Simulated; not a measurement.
# B3N6NaSr4, r2SCAN: a self-consistent calculation at fixed positions

Program: an electronic-structure code (development build), plane waves with its own PAW datasets. The cell is disordered. It was generated, and needn't be a real material.

## Input

Lengths are in Å, energies in eV and positions fractional. Keys for the starting density, mixing and convergence are left out.

```yaml
crystal:
  lattice:
    - [6.832028, -1.775139, 0.161758]
    - [1.769626, 5.517047, -0.122487]
    - [1.121091, 0.101351, 6.026571]
  atoms:
    - { symbol: B, position: [0.909084, 0.13702, 0.210001] }
    - { symbol: B, position: [0.588597, 0.444357, 0.77166] }
    - { symbol: B, position: [0.162594, 0.909421, 0.710022] }
    - { symbol: "N", position: [0.698917, 0.393148, 0.035584] }
    - { symbol: "N", position: [0.12945, 0.942558, 0.344586] }
    - { symbol: "N", position: [0.316775, 0.732338, 0.915491] }
    - { symbol: "N", position: [0.376574, 0.033213, 0.826064] }
    - { symbol: "N", position: [0.129191, 0.146608, 0.927436] }
    - { symbol: "N", position: [0.507495, 0.626629, 0.166918] }
    - { symbol: Na, position: [0.019379, 0.532714, 0.049183] }
    - { symbol: Sr, position: [0.714381, 0.762079, 0.44451] }
    - { symbol: Sr, position: [0.715372, 0.943702, 0.933698] }
    - { symbol: Sr, position: [0.430045, 0.22376, 0.353897] }
    - { symbol: Sr, position: [0.974302, 0.3122, 0.588597] }
kpoints:
  mp_grid: { grid: [3, 3, 3], shift: [0.5, 0.0, 0.5] }
magnetization:
  spin_polarized: false
scf:
  occupations: { method: cold, width: 0.0112 }
  lower_state_search: "off"
hamiltonian:
  pseudopotentials: { kind: paw }
  xc: r2scan
basis:
  ecutwfc: 500
```

## Result

- Free energy: -18470.3529 eV per cell, -1319.3109 eV per atom (its zero depends on the PAW datasets)
- Energy extrapolated to zero smearing: -18470.3530 eV per cell
- Valence electrons: 88
- k-points at the start of the run: 14
- Spin: not polarised

Electrons near each atom are the smooth valence density's integral over a sphere (radii in Å: B 1.15, N 1.02, Na 1.40, Sr 1.40). The spheres may overlap, only waves up to 11 Å⁻¹ are summed, and the values aren't ionic charges.

| Atom | Electrons |
|---|---|
| B 1 | 2.33 |
| B 2 | 2.24 |
| B 3 | 2.33 |
| N 4 | 4.56 |
| N 5 | 4.39 |
| N 6 | 4.36 |
| N 7 | 4.50 |
| N 8 | 4.55 |
| N 9 | 4.47 |
| Na 10 | 8.40 |
| Sr 11 | 8.15 |
| Sr 12 | 8.17 |
| Sr 13 | 8.04 |
| Sr 14 | 8.16 |

Long-wave Fourier components of the smooth valence density, as its integral over the cell times exp(-iG·r), in electrons:

| h k l | d, Å | Re | Im |
|---|---|---|---|
| 1 0 0 | 6.917 | 1.63 | 3.87 |
| 0 0 1 | 6.008 | 10.8 | -2.30 |
| 0 1 0 | 5.781 | 3.75 | -2.10 |
| 1 0 1 | 5.043 | 2.50 | 2.11 |
| 1 1 0 | 4.542 | -6.33 | -11.1 |
| 1 -1 0 | 4.338 | 0.93 | -0.28 |
| 0 1 1 | 4.253 | -2.53 | 9.03 |
| 1 0 -1 | 4.156 | -2.43 | -3.62 |
| 0 1 -1 | 4.083 | -5.58 | -1.18 |
| 1 1 1 | 3.936 | 8.56 | 0.48 |
| 1 -1 1 | 3.678 | -14.6 | -3.09 |
| 2 0 0 | 3.459 | 4.15 | -5.65 |
| 1 -1 -1 | 3.375 | -6.54 | 9.45 |
| 1 1 -1 | 3.374 | -2.83 | 2.66 |

This state isn't known to be the ground state.
